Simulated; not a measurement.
# MnSe, PBE: a self-consistent calculation at fixed positions

Program: an electronic-structure code (development build), plane waves with its own PAW datasets. The cell is strained, with displaced atoms. It was generated, and needn't be a real material.

## Input

Lengths are in Å, energies in eV and positions fractional. Keys for the starting density, mixing and convergence are left out.

```yaml
crystal:
  lattice:
    - [0.047381, 2.739809, 2.760404]
    - [2.785409, 0.002039, 2.805746]
    - [2.775135, 2.774877, 0.012313]
  atoms:
    - { symbol: Mn, position: [0.993069, 0.984887, 0.042487] }
    - { symbol: Se, position: [0.492164, 0.530144, 0.471762] }
kpoints:
  mp_grid: { grid: [6, 6, 6], shift: [0.5, 0.0, 0.0] }
magnetization:
  spin_polarized: false
scf:
  occupations: { method: fermi_dirac }
  lower_state_search: "off"
hamiltonian:
  pseudopotentials: { kind: paw }
  xc: pbe
basis:
  ecutwfc: 420
```

## Result

- Free energy: -9366.3334 eV per cell, -4683.1667 eV per atom (its zero depends on the PAW datasets)
- Energy extrapolated to zero smearing: -9366.2043 eV per cell
- Valence electrons: 31
- k-points at the start of the run: 108
- Spin: not polarised

Electrons near each atom are the smooth valence density's integral over a sphere (radii in Å: Mn 1.40, Se 1.40). The spheres may overlap, only waves up to 11 Å⁻¹ are summed, and the values aren't ionic charges.

| Atom | Electrons |
|---|---|
| Mn 1 | 14.01 |
| Se 2 | 14.94 |

Long-wave Fourier components of the smooth valence density, as its integral over the cell times exp(-iG·r), in electrons:

| h k l | d, Å | Re | Im |
|---|---|---|---|
| 1 1 1 | 3.214 | -0.62 | -1.84 |
| 0 1 0 | 3.211 | -0.39 | 3.21 |
| 0 0 1 | 3.195 | -0.75 | -4.91 |
| 1 0 0 | 3.142 | -0.51 | -0.09 |
| 1 1 0 | 2.776 | 19.9 | -0.05 |
| 1 0 1 | 2.756 | 19.5 | 0.08 |
| 0 1 1 | 2.756 | 19.9 | -1.81 |
| 1 2 1 | 1.977 | 15.1 | -1.41 |
| 0 1 -1 | 1.968 | 14.1 | -0.08 |
| 1 1 2 | 1.962 | 14.3 | -1.26 |
| 2 1 1 | 1.944 | 14.8 | 0.02 |
| 1 0 -1 | 1.936 | 14.4 | 1.29 |
| 1 -1 0 | 1.936 | 14.6 | 1.39 |
| 1 2 0 | 1.685 | -0.05 | 3.52 |

This state isn't known to be the ground state.
